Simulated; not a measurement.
# KH, PBE: a self-consistent calculation at fixed positions

Program: an electronic-structure code (development build), plane waves with its own PAW datasets. The cell matches entry 9008653 of the Crystallography Open Database, at 1.047 times its volume per atom.

## Input

Lengths are in Å, energies in eV and positions fractional. Keys for the starting density, mixing and convergence are left out.

```yaml
crystal:
  lattice:
    - [0.0, 2.893768, 2.893768]
    - [2.893768, 0.0, 2.893768]
    - [2.893768, 2.893768, 0.0]
  atoms:
    - { symbol: K, position: [0.0, 0.0, 0.0] }
    - { symbol: H, position: [0.5, 0.5, 0.5] }
kpoints:
  mp_grid: { grid: [5, 5, 5], shift: [0.0, 0.0, 0.0] }
magnetization:
  spin_polarized: false
scf:
  occupations: { method: gaussian, width: 0.0134 }
  lower_state_search: "off"
hamiltonian:
  pseudopotentials: { kind: paw }
  xc: pbe
basis:
  ecutwfc: 420
```

## Result

- Free energy: -1554.0533 eV per cell, -777.0267 eV per atom (its zero depends on the PAW datasets)
- Energy extrapolated to zero smearing: -1554.0533 eV per cell
- Valence electrons: 10
- k-points at the start of the run: 10
- Spin: not polarised

Electrons near each atom are the smooth valence density's integral over a sphere (radii in Å: K 1.40, H 0.66). The spheres may overlap, only waves up to 11 Å⁻¹ are summed, and the values aren't ionic charges.

| Atom | Electrons |
|---|---|
| K 1 | 7.82 |
| H 2 | 0.60 |

Long-wave Fourier components of the smooth valence density, as its integral over the cell times exp(-iG·r), in electrons:

| h k l | d, Å | Re | Im |
|---|---|---|---|
| 0 0 1 | 3.341 | 4.61 | 0.00 |
| 0 1 0 | 3.341 | 4.61 | 0.00 |
| 1 0 0 | 3.341 | 4.61 | 0.00 |
| 1 1 1 | 3.341 | 4.61 | 0.00 |
| 0 1 1 | 2.894 | 5.72 | 0.00 |
| 1 0 1 | 2.894 | 5.72 | 0.00 |
| 1 1 0 | 2.894 | 5.72 | 0.00 |
| 0 1 -1 | 2.046 | 3.52 | 0.00 |
| 1 0 -1 | 2.046 | 3.52 | 0.00 |
| 1 1 2 | 2.046 | 3.52 | 0.00 |
| 1 2 1 | 2.046 | 3.52 | 0.00 |
| 1 -1 0 | 2.046 | 3.52 | 0.00 |
| 2 1 1 | 2.046 | 3.52 | 0.00 |
| 0 1 2 | 1.745 | 1.86 | 0.00 |

This state isn't known to be the ground state.
